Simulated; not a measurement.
# Cr2Te2, PBE +U: a self-consistent calculation at fixed positions

Program: an electronic-structure code (development build), plane waves with its own PAW datasets. The cell is a known structure type with other elements put in, at an estimated volume. It was generated, and needn't be a real material.

## Input

Lengths are in Å, energies in eV and positions fractional. Keys for the starting density, mixing and convergence are left out.

```yaml
crystal:
  lattice:
    - [3.19758625, 3.19758625, 0.0]
    - [-3.19758625, 3.19758625, 0.0]
    - [0.0, 0.0, 6.3951725]
  atoms:
    - { symbol: Cr, position: [0.0, 0.0, 0.0], spin: 4.0 }
    - { symbol: Cr, position: [0.5, 0.5, 0.5], spin: -4.0 }
    - { symbol: Te, position: [0.5, 0.0, 0.25] }
    - { symbol: Te, position: [0.0, 0.5, 0.75] }
kpoints:
  mp_grid: { grid: [4, 4, 3], shift: [0.0, 0.0, 0.5] }
magnetization:
  spin_polarized: true
scf:
  occupations: { method: gaussian, width: 0.0805 }
hamiltonian:
  pseudopotentials: { kind: paw }
  xc: pbe
  hubbard:
    projectors: all-electron-ortho-atomic
    sites: [{ species: Cr, l: d, u_eff: 3.77 }]
basis:
  ecutwfc: 420
```

## Result

- Free energy: -20712.3048 eV per cell, -5178.0762 eV per atom (its zero depends on the PAW datasets)
- Energy extrapolated to zero smearing: -20712.3000 eV per cell
- Valence electrons: 60
- k-points at the start of the run: 12
- Spin: collinear
- Total spin moment of the cell: about -8.0 μB

Electrons near each atom are the smooth valence density's integral over a sphere (radii in Å: Cr 1.40, Te 1.40). The spheres may overlap, only waves up to 11 Å⁻¹ are summed, and the values aren't ionic charges. The spin moments are the program's own, from other spheres that don't overlap.

| Atom | Electrons | Spin moment, μB |
|---|---|---|
| Cr 1 | 12.95 | -3.96 |
| Cr 2 | 12.95 | -3.96 |
| Te 3 | 14.16 | 0.32 |
| Te 4 | 14.16 | 0.32 |

Long-wave Fourier components of the smooth valence density, as its integral over the cell times exp(-iG·r), in electrons:

| h k l | d, Å | Re | Im |
|---|---|---|---|
| 0 1 1 | 3.692 | 21.0 | -22.0 |
| 0 1 -1 | 3.692 | 21.0 | 22.0 |
| 1 0 1 | 3.692 | 21.0 | 22.0 |
| 1 0 -1 | 3.692 | 21.0 | -22.0 |
| 0 0 2 | 3.198 | -0.26 | 0.00 |
| 1 1 0 | 3.198 | -0.27 | 0.00 |
| 1 -1 0 | 3.198 | -0.27 | 0.00 |
| 0 2 0 | 2.261 | 29.2 | 0.00 |
| 1 1 2 | 2.261 | 29.2 | 0.00 |
| 1 1 -2 | 2.261 | 29.2 | 0.00 |
| 1 -1 2 | 2.261 | 29.2 | 0.00 |
| 1 -1 -2 | 2.261 | 29.2 | 0.00 |
| 2 0 0 | 2.261 | 29.2 | 0.00 |
| 0 1 3 | 1.928 | 12.9 | 11.3 |

This state isn't known to be the ground state.
